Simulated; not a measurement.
# Pd3La3Mg3, r2SCAN: a self-consistent calculation at fixed positions

Program: an electronic-structure code (development build), plane waves with its own PAW datasets. The cell is a known structure type with other elements put in, then strained and with its atoms displaced. It was generated, and needn't be a real material.

## Input

Lengths are in Å, energies in eV and positions fractional. Keys for the starting density, mixing and convergence are left out.

```yaml
crystal:
  lattice:
    - [7.363263, -0.147388, 0.060973]
    - [-3.809273, 6.642536, 0.025927]
    - [0.033419, 0.035703, 4.186627]
  atoms:
    - { symbol: Pd, position: [0.978626, 0.948401, 0.992538] }
    - { symbol: La, position: [0.404279, 0.961183, 0.950641] }
    - { symbol: La, position: [0.558394, 0.561348, 0.040868] }
    - { symbol: La, position: [0.029256, 0.396459, 0.988332] }
    - { symbol: Mg, position: [0.714204, 0.959796, 0.480027] }
    - { symbol: Mg, position: [0.253153, 0.255009, 0.466874] }
    - { symbol: Mg, position: [0.988728, 0.740112, 0.527549] }
    - { symbol: Pd, position: [0.681285, 0.284918, 0.548257] }
    - { symbol: Pd, position: [0.301426, 0.632309, 0.490052] }
kpoints:
  mp_grid: { grid: [3, 3, 4], shift: [0.5, 0.0, 0.5] }
magnetization:
  spin_polarized: false
scf:
  occupations: { method: fermi_dirac }
  lower_state_search: "off"
hamiltonian:
  pseudopotentials: { kind: paw }
  xc: r2scan
basis:
  ecutwfc: 500
```

## Result

- Free energy: -45534.7558 eV per cell, -5059.4173 eV per atom (its zero depends on the PAW datasets)
- Energy extrapolated to zero smearing: -45534.6523 eV per cell
- Valence electrons: 117
- k-points at the start of the run: 18
- Spin: not polarised

Electrons near each atom are the smooth valence density's integral over a sphere (radii in Å: Pd 1.40, La 1.40, Mg 1.40). The spheres may overlap, only waves up to 11 Å⁻¹ are summed, and the values aren't ionic charges.

| Atom | Electrons |
|---|---|
| Pd 1 | 17.36 |
| La 2 | 8.31 |
| La 3 | 8.30 |
| La 4 | 8.34 |
| Mg 5 | 9.11 |
| Mg 6 | 9.07 |
| Mg 7 | 9.08 |
| Pd 8 | 17.38 |
| Pd 9 | 17.58 |

Long-wave Fourier components of the smooth valence density, as its integral over the cell times exp(-iG·r), in electrons:

| h k l | d, Å | Re | Im |
|---|---|---|---|
| 0 1 0 | 6.564 | 2.42 | 3.69 |
| 1 -1 0 | 6.530 | -0.71 | 4.93 |
| 1 0 0 | 6.313 | 4.42 | -1.35 |
| 0 0 1 | 4.186 | -19.4 | 3.57 |
| 1 -2 0 | 3.829 | 19.4 | -11.4 |
| 1 1 0 | 3.697 | 20.7 | 19.2 |
| 2 -1 0 | 3.679 | 26.6 | -10.8 |
| 0 1 1 | 3.558 | 15.5 | 6.53 |
| 1 -1 1 | 3.534 | 24.3 | -11.1 |
| 1 0 1 | 3.526 | 9.42 | 1.51 |
| 1 -1 -1 | 3.514 | 12.7 | 2.34 |
| 0 1 -1 | 3.501 | 11.5 | 3.03 |
| 1 0 -1 | 3.452 | 16.8 | -0.60 |
| 0 2 0 | 3.282 | -2.21 | 6.98 |

This state isn't known to be the ground state.
